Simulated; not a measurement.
# AgO2Fe, r2SCANh: a self-consistent calculation at fixed positions

Program: an electronic-structure code (development build), plane waves with its own PAW datasets. The cell is a known structure type with other elements put in, at an estimated volume. It was generated, and needn't be a real material.

## Input

Lengths are in Å, energies in eV and positions fractional. Keys for the starting density, mixing and convergence are left out.

```yaml
crystal:
  lattice:
    - [3.00879907, 0.0, 0.0]
    - [-1.50439953, 2.60569882, 0.0]
    - [-1.50439953, 0.86856294, 6.13488705]
  atoms:
    - { symbol: Ag, position: [0.0, 0.0, 0.0] }
    - { symbol: O, position: [0.1112, 0.8888, 0.3336] }
    - { symbol: O, position: [0.8888, 0.1112, 0.6664] }
    - { symbol: Fe, position: [0.5, 0.5, 0.5], spin: 4.0 }
kpoints:
  mp_grid: { grid: [7, 7, 3], shift: [0, 0, 0] }
magnetization:
  spin_polarized: true
scf:
  occupations: { method: fermi_dirac }
hamiltonian:
  pseudopotentials: { kind: paw }
  xc: r2scanh
basis:
  ecutwfc: 500
```

## Result

- Free energy: -13225.0838 eV per cell, -3306.2710 eV per atom (its zero depends on the PAW datasets)
- Energy extrapolated to zero smearing: -13225.0838 eV per cell
- Valence electrons: 47
- k-points at the start of the run: 44
- Spin: collinear
- Total spin moment of the cell: about 5.0 μB

Electrons near each atom are the smooth valence density's integral over a sphere (radii in Å: Ag 1.40, O 0.95, Fe 1.40). The spheres may overlap, only waves up to 11 Å⁻¹ are summed, and the values aren't ionic charges. The spin moments are the program's own, from other spheres that don't overlap.

| Atom | Electrons | Spin moment, μB |
|---|---|---|
| Ag 1 | 18.21 | 0.03 |
| O 2 | 5.79 | 0.31 |
| O 3 | 5.79 | 0.31 |
| Fe 4 | 15.81 | 4.01 |

Long-wave Fourier components of the smooth valence density, as its integral over the cell times exp(-iG·r), in electrons:

| h k l | d, Å | Re | Im |
|---|---|---|---|
| 0 0 1 | 6.135 | -3.01 | 0.00 |
| 0 0 2 | 3.067 | 19.6 | 0.00 |
| 1 0 0 | 2.580 | 7.15 | 0.00 |
| 0 1 0 | 2.580 | 7.15 | 0.00 |
| 1 -1 -1 | 2.580 | 7.15 | 0.00 |
| 1 0 -1 | 2.507 | 22.2 | 0.00 |
| 0 1 1 | 2.507 | 22.2 | 0.00 |
| 1 -1 0 | 2.507 | 22.2 | 0.00 |
| 1 0 1 | 2.267 | 12.4 | 0.00 |
| 1 -1 -2 | 2.267 | 12.4 | 0.00 |
| 0 1 -1 | 2.267 | 12.4 | 0.00 |
| 0 1 2 | 2.127 | -5.89 | 0.00 |
| 1 0 -2 | 2.127 | -5.89 | 0.00 |
| 1 -1 1 | 2.127 | -5.89 | 0.00 |

This state isn't known to be the ground state. A hybrid can settle in a wrong state on a partly filled d or f shell, so these values are doubtful.
